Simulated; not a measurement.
# F2Ti2S2, PBE: a self-consistent calculation at fixed positions

Program: an electronic-structure code (development build), plane waves with its own PAW datasets. The cell is a known structure type with other elements put in, at an estimated volume. It was generated, and needn't be a real material.

## Input

Lengths are in Å, energies in eV and positions fractional. Keys for the starting density, mixing and convergence are left out.

```yaml
crystal:
  lattice:
    - [3.520816, 0.0, 0.0]
    - [0.0, 3.140235, 0.0]
    - [0.0, 0.0, 8.000229]
  atoms:
    - { symbol: F, position: [0.0, 0.0, 0.97] }
    - { symbol: F, position: [0.5, 0.5, 0.03] }
    - { symbol: Ti, position: [0.0, 0.5, 0.08] }
    - { symbol: Ti, position: [0.5, 0.0, 0.92] }
    - { symbol: S, position: [0.0, 0.0, 0.315] }
    - { symbol: S, position: [0.5, 0.5, 0.685] }
kpoints:
  mp_grid: { grid: [5, 6, 3], shift: [0.0, 0.0, 0.0] }
magnetization:
  spin_polarized: false
scf:
  occupations: { method: fermi_dirac, width: 0.0295 }
  lower_state_search: "off"
hamiltonian:
  pseudopotentials: { kind: paw }
  xc: pbe
basis:
  ecutwfc: 420
```

## Result

- Free energy: -8416.4136 eV per cell, -1402.7356 eV per atom (its zero depends on the PAW datasets)
- Energy extrapolated to zero smearing: -8416.4028 eV per cell
- Valence electrons: 50
- k-points at the start of the run: 24
- Spin: not polarised

Electrons near each atom are the smooth valence density's integral over a sphere (radii in Å: F 0.96, Ti 1.40, S 1.32). The spheres may overlap, only waves up to 11 Å⁻¹ are summed, and the values aren't ionic charges.

| Atom | Electrons |
|---|---|
| F 1 | 7.13 |
| F 2 | 7.13 |
| Ti 3 | 13.15 |
| Ti 4 | 13.15 |
| S 5 | 5.20 |
| S 6 | 5.20 |

Long-wave Fourier components of the smooth valence density, as its integral over the cell times exp(-iG·r), in electrons:

| h k l | d, Å | Re | Im |
|---|---|---|---|
| 0 0 1 | 8.000 | 28.0 | 0.00 |
| 0 0 2 | 4.000 | 15.1 | 0.00 |
| 1 0 1 | 3.223 | 0.00 | -10.9 |
| 1 0 -1 | 3.223 | 0.00 | 10.9 |
| 0 1 1 | 2.923 | 0.00 | 4.28 |
| 0 1 -1 | 2.923 | 0.00 | -4.28 |
| 0 0 3 | 2.667 | 13.0 | 0.00 |
| 1 0 2 | 2.643 | 0.00 | -4.85 |
| 1 0 -2 | 2.643 | 0.00 | 4.85 |
| 0 1 2 | 2.470 | 0.00 | 16.3 |
| 0 1 -2 | 2.470 | 0.00 | -16.3 |
| 1 1 0 | 2.344 | 0.34 | 0.00 |
| 1 -1 0 | 2.344 | 0.34 | 0.00 |
| 1 1 1 | 2.249 | -2.15 | 0.00 |

This state isn't known to be the ground state.
